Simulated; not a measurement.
# MnSnRu, r2SCAN +U: a self-consistent calculation at fixed positions

Program: an electronic-structure code (development build), plane waves with its own PAW datasets. The cell is a known structure type with other elements put in, then strained and with its atoms displaced. It was generated, and needn't be a real material.

## Input

Lengths are in Å, energies in eV and positions fractional. Keys for the starting density, mixing and convergence are left out.

```yaml
crystal:
  lattice:
    - [0.001744, 3.094826, 3.031973]
    - [3.141017, -0.022505, 3.056222]
    - [3.145312, 3.12337, -0.0268]
  atoms:
    - { symbol: Mn, position: [0.023557, 0.976003, 0.997393] }
    - { symbol: Sn, position: [0.248729, 0.251514, 0.244385] }
    - { symbol: Ru, position: [0.479535, 0.525816, 0.480586] }
kpoints:
  mp_grid: { grid: [5, 5, 5], shift: [0.0, 0.5, 0.0] }
magnetization:
  spin_polarized: false
scf:
  occupations: { method: fermi_dirac, width: 0.0157 }
  lower_state_search: "off"
hamiltonian:
  pseudopotentials: { kind: paw }
  xc: r2scan
  hubbard:
    projectors: all-electron-ortho-atomic
    sites:
      - { species: Mn, l: d, u_eff: 3.5 }
      - { species: Ru, l: d, u_eff: 1.78 }
basis:
  ecutwfc: 500
```

## Result

- Free energy: -15825.6610 eV per cell, -5275.2203 eV per atom (its zero depends on the PAW datasets)
- Energy extrapolated to zero smearing: -15825.6597 eV per cell
- Valence electrons: 45
- k-points at the start of the run: 63
- Spin: not polarised

Electrons near each atom are the smooth valence density's integral over a sphere (radii in Å: Mn 1.40, Sn 1.40, Ru 1.40). The spheres may overlap, only waves up to 11 Å⁻¹ are summed, and the values aren't ionic charges.

| Atom | Electrons |
|---|---|
| Mn 1 | 14.21 |
| Sn 2 | 12.56 |
| Ru 3 | 15.08 |

Eigenvalues of the Hubbard occupation matrices (for one spin):

- Mn 1 3d: 0.06 0.08 0.87 0.93 0.94
- Ru 3 4d: 0.68 0.76 0.79 0.81 0.81

Long-wave Fourier components of the smooth valence density, as its integral over the cell times exp(-iG·r), in electrons:

| h k l | d, Å | Re | Im |
|---|---|---|---|
| 0 0 1 | 3.610 | 0.65 | -10.5 |
| 0 1 0 | 3.603 | 0.16 | -5.80 |
| 1 1 1 | 3.568 | -0.03 | 8.49 |
| 1 0 0 | 3.565 | 0.30 | -12.4 |
| 0 1 1 | 3.142 | 12.1 | 1.15 |
| 1 0 1 | 3.120 | 11.8 | 0.72 |
| 1 1 0 | 3.057 | 12.0 | -0.30 |
| 1 1 2 | 2.216 | 21.0 | 2.14 |
| 1 -1 0 | 2.212 | 20.3 | -0.41 |
| 0 1 -1 | 2.202 | 20.5 | -1.04 |
| 1 0 -1 | 2.192 | 20.8 | -1.48 |
| 1 2 1 | 2.190 | 20.6 | 1.04 |
| 2 1 1 | 2.166 | 20.3 | 0.63 |
| 0 1 2 | 1.893 | 1.56 | 5.59 |

A later search on this cell and these settings reached a state 33 meV per atom lower, so the state above isn't the ground state.
